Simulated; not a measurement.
# AsF6Mg, PBE: a self-consistent calculation at fixed positions

Program: an electronic-structure code (development build), plane waves with its own PAW datasets. The cell is a known structure type with other elements put in, then strained and with its atoms displaced. It was generated, and needn't be a real material.

## Input

Lengths are in Å, energies in eV and positions fractional. Keys for the starting density, mixing and convergence are left out.

```yaml
crystal:
  lattice:
    - [5.419751, 0.025538, 0.138885]
    - [-2.687759, 4.587586, -0.094953]
    - [0.104771, -3.092248, 4.402136]
  atoms:
    - { symbol: As, position: [0.007765, 0.029473, 0.015721] }
    - { symbol: F, position: [0.252656, 0.898157, 0.75606] }
    - { symbol: F, position: [0.854894, 0.107128, 0.76219] }
    - { symbol: F, position: [0.650452, 0.522899, 0.784967] }
    - { symbol: F, position: [0.751273, 0.115046, 0.239817] }
    - { symbol: F, position: [0.141324, 0.910691, 0.237807] }
    - { symbol: F, position: [0.342061, 0.464347, 0.229372] }
    - { symbol: Mg, position: [0.488114, 0.991986, 0.499153] }
kpoints:
  mp_grid: { grid: [4, 5, 4], shift: [0.5, 0.0, 0.5] }
magnetization:
  spin_polarized: false
scf:
  occupations: { method: fermi_dirac }
  lower_state_search: "off"
hamiltonian:
  pseudopotentials: { kind: paw }
  xc: pbe
basis:
  ecutwfc: 420
```

## Result

- Free energy: -11633.0552 eV per cell, -1454.1319 eV per atom (its zero depends on the PAW datasets)
- Energy extrapolated to zero smearing: -11633.0008 eV per cell
- Valence electrons: 67
- k-points at the start of the run: 40
- Spin: not polarised

Electrons near each atom are the smooth valence density's integral over a sphere (radii in Å: As 1.40, F 0.96, Mg 1.40). The spheres may overlap, only waves up to 11 Å⁻¹ are summed, and the values aren't ionic charges.

| Atom | Electrons |
|---|---|
| As 1 | 14.98 |
| F 2 | 6.72 |
| F 3 | 6.70 |
| F 4 | 6.69 |
| F 5 | 6.72 |
| F 6 | 6.71 |
| F 7 | 6.77 |
| Mg 8 | 9.44 |

Long-wave Fourier components of the smooth valence density, as its integral over the cell times exp(-iG·r), in electrons:

| h k l | d, Å | Re | Im |
|---|---|---|---|
| 1 0 0 | 4.471 | 4.39 | -1.20 |
| 0 0 1 | 4.380 | 7.43 | -1.14 |
| 0 1 -1 | 4.358 | 5.69 | -1.40 |
| 1 -1 0 | 4.311 | 5.13 | 0.95 |
| 1 -1 1 | 3.889 | 25.7 | -0.39 |
| 0 1 0 | 3.748 | 25.6 | -3.01 |
| 1 0 -1 | 3.745 | 25.0 | 2.14 |
| 1 0 1 | 2.742 | 9.18 | -0.68 |
| 2 -1 0 | 2.707 | 2.09 | 0.77 |
| 0 1 -2 | 2.688 | 9.40 | 2.69 |
| 1 1 -1 | 2.680 | 3.18 | -0.99 |
| 1 -2 1 | 2.657 | 1.06 | 1.57 |
| 1 -1 -1 | 2.620 | 11.5 | 2.61 |
| 2 -1 1 | 2.359 | -19.7 | -1.15 |

This state isn't known to be the ground state.
